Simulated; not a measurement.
# Ce4Ni4Sn4, PBE: a self-consistent calculation at fixed positions

Program: an electronic-structure code (development build), plane waves with its own PAW datasets. The cell is strained, with displaced atoms. It was generated, and needn't be a real material.

## Input

Lengths are in Å, energies in eV and positions fractional. Keys for the starting density, mixing and convergence are left out.

```yaml
crystal:
  lattice:
    - [7.690645, -0.087078, -0.037872]
    - [-0.087944, 7.723375, 0.059145]
    - [-0.023104, 0.035725, 4.621089]
  atoms:
    - { symbol: Ce, position: [0.492897, 0.182058, 0.758609] }
    - { symbol: Ce, position: [0.509238, 0.805894, 0.218769] }
    - { symbol: Ce, position: [0.013624, 0.703571, 0.226771] }
    - { symbol: Ce, position: [0.975587, 0.299937, 0.759837] }
    - { symbol: Ni, position: [0.678465, 0.579777, 0.74146] }
    - { symbol: Ni, position: [0.314423, 0.413065, 0.249704] }
    - { symbol: Ni, position: [0.792306, 0.083068, 0.222806] }
    - { symbol: Ni, position: [0.181028, 0.929626, 0.71422] }
    - { symbol: Sn, position: [0.800517, 0.899469, 0.729792] }
    - { symbol: Sn, position: [0.159541, 0.100179, 0.233024] }
    - { symbol: Sn, position: [0.676594, 0.389483, 0.231539] }
    - { symbol: Sn, position: [0.305247, 0.601907, 0.752664] }
kpoints:
  mp_grid: { grid: [3, 3, 4], shift: [0.5, 0.0, 0.0] }
magnetization:
  spin_polarized: false
scf:
  occupations: { method: fermi_dirac }
  lower_state_search: "off"
hamiltonian:
  pseudopotentials: { kind: paw }
  xc: pbe
basis:
  ecutwfc: 420
```

## Result

- Free energy: -73764.6422 eV per cell, -6147.0535 eV per atom (its zero depends on the PAW datasets)
- Energy extrapolated to zero smearing: -73764.2187 eV per cell
- Valence electrons: 176
- k-points at the start of the run: 19
- Spin: not polarised

Electrons near each atom are the smooth valence density's integral over a sphere (radii in Å: Ce 1.40, Ni 1.38, Sn 1.40). The spheres may overlap, only waves up to 11 Å⁻¹ are summed, and the values aren't ionic charges.

| Atom | Electrons |
|---|---|
| Ce 1 | 9.32 |
| Ce 2 | 9.32 |
| Ce 3 | 9.30 |
| Ce 4 | 9.31 |
| Ni 5 | 17.45 |
| Ni 6 | 17.43 |
| Ni 7 | 17.57 |
| Ni 8 | 17.50 |
| Sn 9 | 12.43 |
| Sn 10 | 12.44 |
| Sn 11 | 12.44 |
| Sn 12 | 12.37 |

Long-wave Fourier components of the smooth valence density, as the integral over the cell of the density times exp(-iG·r), in electrons:

| h k l | d, Å | Re | Im |
|---|---|---|---|
| 0 1 0 | 7.721 | 2.89 | -2.05 |
| 1 0 0 | 7.689 | -1.81 | 2.28 |
| 1 -1 0 | 5.511 | 23.9 | 1.78 |
| 1 1 0 | 5.388 | 26.6 | 1.79 |
| 0 0 1 | 4.620 | 3.11 | 0.08 |
| 0 1 1 | 3.992 | -29.5 | -3.75 |
| 1 0 -1 | 3.977 | -0.92 | 3.33 |
| 1 0 1 | 3.944 | -1.24 | 3.98 |
| 0 1 -1 | 3.938 | 27.3 | -3.79 |
| 0 2 0 | 3.861 | 22.9 | -0.90 |
| 2 0 0 | 3.844 | -43.0 | -8.78 |
| 1 -1 -1 | 3.572 | -21.4 | 3.77 |
| 1 1 1 | 3.514 | 22.5 | 0.85 |
| 1 -1 1 | 3.510 | 16.5 | 5.38 |

This state isn't known to be the ground state. Spin polarisation was switched off, and a magnetic state may lie much lower.
